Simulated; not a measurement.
# BaSc2NiO5, a composed functional: a self-consistent calculation at fixed positions

Program: an electronic-structure code (development build), plane waves with its own PAW datasets. The cell is a known structure type with other elements put in, at an estimated volume. It was generated, and needn't be a real material.

## Input

Lengths are in Å, energies in eV and positions fractional. Keys for the starting density, mixing and convergence are left out.

```yaml
crystal:
  lattice:
    - [0.0, 5.497844, 0.0]
    - [3.589202, 0.0, 0.0]
    - [1.794601, 2.748922, -5.402889]
  atoms:
    - { symbol: Ba, position: [0.5, 0.0, 0.0] }
    - { symbol: Sc, position: [0.2027, 0.2027, 0.5946] }
    - { symbol: Sc, position: [0.7973, 0.7973, 0.4054] }
    - { symbol: Ni, position: [0.0, 0.5, 0.0] }
    - { symbol: O, position: [0.3895, 0.6487, 0.7026] }
    - { symbol: O, position: [0.9079, 0.6487, 0.7026] }
    - { symbol: O, position: [0.6105, 0.3513, 0.2974] }
    - { symbol: O, position: [0.0921, 0.3513, 0.2974] }
    - { symbol: O, position: [0.0, 0.0, 0.0] }
kpoints:
  mp_grid: { grid: [4, 5, 4], shift: [0.0, 0.5, 0.0] }
magnetization:
  spin_polarized: false
scf:
  occupations: { method: cold, width: 0.0336 }
  lower_state_search: "off"
hamiltonian:
  pseudopotentials: { kind: paw }
  xc: { exchange: { pbe: 0.53, rpbe: 0.47 }, correlation: lyp }
basis:
  ecutwfc: 420
```

## Result

- Free energy: -18924.7472 eV per cell, -2102.7497 eV per atom (its zero depends on the PAW datasets)
- Energy extrapolated to zero smearing: -18924.7469 eV per cell
- Valence electrons: 80
- k-points at the start of the run: 27
- Spin: not polarised

Electrons near each atom are the smooth valence density's integral over a sphere (radii in Å: Ba 1.40, Sc 1.40, Ni 1.38, O 0.95). The spheres may overlap, only waves up to 11 Å⁻¹ are summed, and the values aren't ionic charges.

| Atom | Electrons |
|---|---|
| Ba 1 | 7.50 |
| Sc 2 | 9.79 |
| Sc 3 | 9.79 |
| Ni 4 | 18.70 |
| O 5 | 5.71 |
| O 6 | 5.71 |
| O 7 | 5.71 |
| O 8 | 5.71 |
| O 9 | 5.90 |

Long-wave Fourier components of the smooth valence density, as its integral over the cell times exp(-iG·r), in electrons:

| h k l | d, Å | Re | Im |
|---|---|---|---|
| 0 0 1 | 5.403 | 7.48 | 0.00 |
| 1 0 0 | 4.900 | 20.7 | 0.00 |
| 1 0 1 | 4.900 | 20.7 | 0.00 |
| 0 1 0 | 3.406 | -12.7 | 0.00 |
| 0 1 1 | 3.406 | -12.7 | 0.00 |
| 1 0 2 | 3.013 | 3.76 | 0.00 |
| 1 0 -1 | 3.013 | 3.76 | 0.00 |
| 1 1 1 | 3.005 | -0.78 | 0.00 |
| 1 -1 0 | 3.005 | -0.78 | 0.00 |
| 2 0 1 | 2.749 | 14.7 | 0.00 |
| 0 0 2 | 2.701 | 10.2 | 0.00 |
| 1 1 0 | 2.626 | -20.2 | 0.00 |
| 1 1 2 | 2.626 | -20.2 | 0.00 |
| 1 -1 1 | 2.626 | -20.2 | 0.00 |

This state isn't known to be the ground state.
